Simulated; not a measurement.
# TmPt3, PBE: a self-consistent calculation at fixed positions

Program: an electronic-structure code (development build), plane waves with its own PAW datasets. The cell is strained, with displaced atoms. It was generated, and needn't be a real material.

## Input

Lengths are in Å, energies in eV and positions fractional. Keys for the starting density, mixing and convergence are left out.

```yaml
crystal:
  lattice:
    - [4.130354, -0.002662, 0.038869]
    - [-0.002662, 4.136269, -0.046666]
    - [0.038869, -0.046666, 4.12371]
  atoms:
    - { symbol: Tm, position: [0.001845, 0.020734, 0.95784] }
    - { symbol: Pt, position: [0.036835, 0.505138, 0.478453] }
    - { symbol: Pt, position: [0.448816, 0.014474, 0.445754] }
    - { symbol: Pt, position: [0.501142, 0.518548, 0.027555] }
kpoints:
  mp_grid: { grid: [4, 4, 5], shift: [0.0, 0.0, 0.5] }
magnetization:
  spin_polarized: false
scf:
  occupations: { method: fermi_dirac }
  lower_state_search: "off"
hamiltonian:
  pseudopotentials: { kind: paw }
  xc: pbe
basis:
  ecutwfc: 420
```

## Result

- Free energy: -50482.8895 eV per cell, -12620.7224 eV per atom (its zero depends on the PAW datasets)
- Energy extrapolated to zero smearing: -50482.6345 eV per cell
- Valence electrons: 77
- k-points at the start of the run: 42
- Spin: not polarised

Electrons near each atom are the smooth valence density's integral over a sphere (radii in Å: Tm 1.40, Pt 1.40). The spheres may overlap, only waves up to 11 Å⁻¹ are summed, and the values aren't ionic charges.

| Atom | Electrons |
|---|---|
| Tm 1 | 21.10 |
| Pt 2 | 17.03 |
| Pt 3 | 17.06 |
| Pt 4 | 17.01 |

Long-wave Fourier components of the smooth valence density, as its integral over the cell times exp(-iG·r), in electrons:

| h k l | d, Å | Re | Im |
|---|---|---|---|
| 0 1 0 | 4.136 | 4.61 | -1.61 |
| 1 0 0 | 4.130 | 5.07 | -7.57 |
| 0 0 1 | 4.122 | 4.80 | -3.93 |
| 0 1 -1 | 2.953 | 4.55 | -3.90 |
| 1 0 1 | 2.945 | 2.37 | 13.4 |
| 1 -1 0 | 2.924 | 5.83 | 0.82 |
| 1 1 0 | 2.921 | 5.32 | -3.20 |
| 1 0 -1 | 2.890 | 5.16 | -2.38 |
| 0 1 1 | 2.887 | 5.47 | 3.53 |
| 1 -1 1 | 2.418 | 35.8 | 9.84 |
| 1 1 -1 | 2.386 | 36.7 | -9.07 |
| 1 1 1 | 2.380 | 36.6 | 2.67 |
| 1 -1 -1 | 2.353 | 37.0 | -1.75 |
| 0 2 0 | 2.068 | 31.5 | -6.29 |

This state isn't known to be the ground state.
